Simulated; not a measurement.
# Ag2SnLiY4Se4, PBE: a self-consistent calculation at fixed positions

Program: an electronic-structure code (development build), plane waves with its own PAW datasets. The cell is a stack of two films. It was generated, and needn't be a real material.

## Input

Lengths are in Å, energies in eV and positions fractional. Keys for the starting density, mixing and convergence are left out.

```yaml
crystal:
  lattice:
    - [4.545277, 0.060512, -0.08971]
    - [2.325043, 3.897494, -0.056808]
    - [-0.362975, -0.055845, 18.479384]
  atoms:
    - { symbol: Ag, position: [0.954992, 0.658193, 0.02567] }
    - { symbol: Ag, position: [0.606367, 0.365404, 0.141812] }
    - { symbol: Sn, position: [0.227135, 0.106419, 0.079993] }
    - { symbol: Li, position: [0.971713, 0.644889, 0.184012] }
    - { symbol: "Y", position: [0.554741, 0.628869, 0.2732] }
    - { symbol: "Y", position: [0.74124, 0.990997, 0.474882] }
    - { symbol: "Y", position: [0.120757, 0.338064, 0.650891] }
    - { symbol: "Y", position: [0.430236, 0.712238, 0.829056] }
    - { symbol: Se, position: [0.061299, 0.362831, 0.367502] }
    - { symbol: Se, position: [0.358536, 0.733806, 0.575902] }
    - { symbol: Se, position: [0.761291, 0.025968, 0.738538] }
    - { symbol: Se, position: [0.116478, 0.299076, 0.934043] }
kpoints:
  mp_grid: { grid: [5, 5, 1], shift: [0.0, 0.5, 0.5] }
magnetization:
  spin_polarized: false
scf:
  occupations: { method: fermi_dirac }
  lower_state_search: "off"
hamiltonian:
  pseudopotentials: { kind: paw }
  xc: pbe
basis:
  ecutwfc: 420
```

## Result

- Free energy: -58688.3692 eV per cell, -4890.6974 eV per atom (its zero depends on the PAW datasets)
- Energy extrapolated to zero smearing: -58688.2465 eV per cell
- Valence electrons: 163
- k-points at the start of the run: 13
- Spin: not polarised

Electrons near each atom are the smooth valence density's integral over a sphere (radii in Å: Ag 1.40, Sn 1.40, Li 1.40, Y 1.40, Se 1.40). The spheres may overlap, only waves up to 11 Å⁻¹ are summed, and the values aren't ionic charges.

| Atom | Electrons |
|---|---|
| Ag 1 | 18.43 |
| Ag 2 | 18.21 |
| Sn 3 | 12.42 |
| Li 4 | 2.90 |
| Y 5 | 8.91 |
| Y 6 | 8.69 |
| Y 7 | 8.82 |
| Y 8 | 8.68 |
| Se 9 | 15.03 |
| Se 10 | 15.07 |
| Se 11 | 15.04 |
| Se 12 | 15.27 |

Long-wave Fourier components of the smooth valence density, as its integral over the cell times exp(-iG·r), in electrons:

| h k l | d, Å | Re | Im |
|---|---|---|---|
| 0 0 1 | 18.468 | 19.0 | -3.42 |
| 0 0 2 | 9.234 | 12.4 | -19.9 |
| 0 0 3 | 6.156 | 11.0 | -15.7 |
| 0 0 4 | 4.617 | -9.23 | -10.4 |
| 1 1 0 | 3.962 | -12.2 | -8.22 |
| 1 1 -1 | 3.904 | -3.62 | -1.37 |
| 1 0 0 | 3.871 | 12.3 | -4.95 |
| 0 1 0 | 3.866 | -15.3 | -8.25 |
| 1 1 1 | 3.845 | -21.6 | 2.23 |
| 1 0 -1 | 3.812 | 7.06 | -2.15 |
| 0 1 -1 | 3.788 | -0.01 | -31.4 |
| 0 1 1 | 3.780 | -20.0 | 12.2 |
| 1 0 1 | 3.766 | 16.5 | 0.62 |
| 0 0 5 | 3.694 | 0.52 | 19.4 |

This state isn't known to be the ground state.
